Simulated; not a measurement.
# CaCrO2, PBE with spin-orbit coupling: a self-consistent calculation at fixed positions

Program: an electronic-structure code (development build), plane waves with its own PAW datasets. The cell is a known structure type with other elements put in, at an estimated volume. It was generated, and needn't be a real material.

## Input

Lengths are in Å, energies in eV and positions fractional. Keys for the starting density, mixing and convergence are left out.

```yaml
crystal:
  lattice:
    - [3.920562, 0.0, 0.0]
    - [0.0, 3.920562, 0.0]
    - [0.0, 0.0, 3.379997]
  atoms:
    - { symbol: Ca, position: [0.5, 0.5, 0.5] }
    - { symbol: Cr, position: [0.0, 0.0, 0.0], spin: 3, spin_axis: [0.0, 0.0, 1.0] }
    - { symbol: O, position: [0.5, 0.0, 0.0] }
    - { symbol: O, position: [0.0, 0.5, 0.0] }
kpoints:
  mp_grid: { grid: [5, 5, 5], shift: [0.0, 0.0, 0.0] }
magnetization:
  noncollinear: true
  spin_orbit: true
scf:
  occupations: { method: gaussian, width: 0.2474 }
hamiltonian:
  pseudopotentials: { kind: paw_fr }
  xc: pbe
basis:
  ecutwfc: 420
```

## Result

- Free energy: -6333.2281 eV per cell, -1583.3070 eV per atom (its zero depends on the PAW datasets)
- Energy extrapolated to zero smearing: -6333.1812 eV per cell
- Valence electrons: 36
- k-points at the start of the run: 18
- Spin: spinor wavefunctions
- Total spin moment of the cell: about (0.0, 0.0, 2.8) μB

Electrons near each atom are the smooth valence density's integral over a sphere (radii in Å: Ca 1.40, Cr 1.40, O 0.95). The spheres may overlap, only waves up to 11 Å⁻¹ are summed, and the values aren't ionic charges. The spin moments are the program's own, under a smooth weight round each atom that overlaps its neighbours', so an atom can show some of a neighbour's spin and they needn't add up to the total.

| Atom | Electrons | Spin moment (x, y, z), μB |
|---|---|---|
| Ca 1 | 8.47 | 0.00, 0.00, 0.02 |
| Cr 2 | 13.86 | 0.00, 0.00, 2.37 |
| O 3 | 5.70 | 0.00, 0.00, 0.27 |
| O 4 | 5.70 | 0.00, 0.00, 0.27 |

Long-wave Fourier components of the smooth valence density, as its integral over the cell times exp(-iG·r), in electrons:

| h k l | d, Å | Re | Im |
|---|---|---|---|
| 0 1 0 | 3.921 | 4.00 | 0.00 |
| 1 0 0 | 3.921 | 4.00 | 0.00 |
| 0 0 1 | 3.380 | 13.4 | 0.00 |
| 1 1 0 | 2.772 | 5.61 | 0.00 |
| 1 -1 0 | 2.772 | 5.61 | 0.00 |
| 0 1 1 | 2.560 | 13.1 | 0.00 |
| 0 1 -1 | 2.560 | 13.1 | 0.00 |
| 1 0 1 | 2.560 | 13.1 | 0.00 |
| 1 0 -1 | 2.560 | 13.1 | 0.00 |
| 1 1 1 | 2.143 | -3.46 | 0.00 |
| 1 1 -1 | 2.143 | -3.46 | 0.00 |
| 1 -1 1 | 2.143 | -3.46 | 0.00 |
| 1 -1 -1 | 2.143 | -3.46 | 0.00 |
| 0 2 0 | 1.960 | 15.9 | 0.00 |

This state isn't known to be the ground state.
